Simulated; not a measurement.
# BaAlGeH, BLYP: a self-consistent calculation at fixed positions

Program: an electronic-structure code (development build), plane waves with its own PAW datasets. The cell is strained, with displaced atoms. It was generated, and needn't be a real material.

## Input

Lengths are in Å, energies in eV and positions fractional. Keys for the starting density, mixing and convergence are left out.

```yaml
crystal:
  lattice:
    - [2.217577, 3.881151, 0.032991]
    - [-2.226162, 3.886107, -0.017231]
    - [0.060293, 0.010923, 5.47121]
  atoms:
    - { symbol: Ba, position: [0.989387, 0.014112, 0.002769] }
    - { symbol: Al, position: [0.689781, 0.645126, 0.552128] }
    - { symbol: Ge, position: [0.343863, 0.332296, 0.458506] }
    - { symbol: H, position: [0.652548, 0.686526, 0.878749] }
kpoints:
  mp_grid: { grid: [5, 5, 4], shift: [0.5, 0.5, 0.5] }
magnetization:
  spin_polarized: false
scf:
  occupations: { method: fermi_dirac }
  lower_state_search: "off"
hamiltonian:
  pseudopotentials: { kind: paw }
  xc: blyp
basis:
  ecutwfc: 420
```

## Result

- Free energy: -10832.2846 eV per cell, -2708.0711 eV per atom (its zero depends on the PAW datasets)
- Energy extrapolated to zero smearing: -10832.2843 eV per cell
- Valence electrons: 28
- k-points at the start of the run: 50
- Spin: not polarised

Electrons near each atom are the smooth valence density's integral over a sphere (radii in Å: Ba 1.40, Al 1.40, Ge 1.40, H 0.66). The spheres may overlap, only waves up to 11 Å⁻¹ are summed, and the values aren't ionic charges.

| Atom | Electrons |
|---|---|
| Ba 1 | 7.34 |
| Al 2 | 2.07 |
| Ge 3 | 13.00 |
| H 4 | 0.70 |

Long-wave Fourier components of the smooth valence density, as its integral over the cell times exp(-iG·r), in electrons:

| h k l | d, Å | Re | Im |
|---|---|---|---|
| 0 0 1 | 5.470 | -6.18 | -2.08 |
| 1 1 0 | 3.884 | -1.03 | 8.19 |
| 0 1 0 | 3.860 | -1.56 | -8.45 |
| 1 0 0 | 3.853 | -2.16 | -7.20 |
| 1 0 1 | 3.182 | 6.26 | 9.26 |
| 0 1 -1 | 3.180 | 11.7 | 7.31 |
| 1 1 1 | 3.173 | 11.1 | -8.05 |
| 1 1 -1 | 3.161 | 5.10 | -9.44 |
| 0 1 1 | 3.128 | 5.64 | 9.01 |
| 1 0 -1 | 3.119 | 11.7 | 7.20 |
| 0 0 2 | 2.735 | 11.0 | 4.99 |
| 1 0 2 | 2.253 | 0.63 | -8.14 |
| 0 1 -2 | 2.250 | -4.61 | -3.83 |
| 1 1 2 | 2.240 | -4.44 | 3.89 |

This state isn't known to be the ground state.
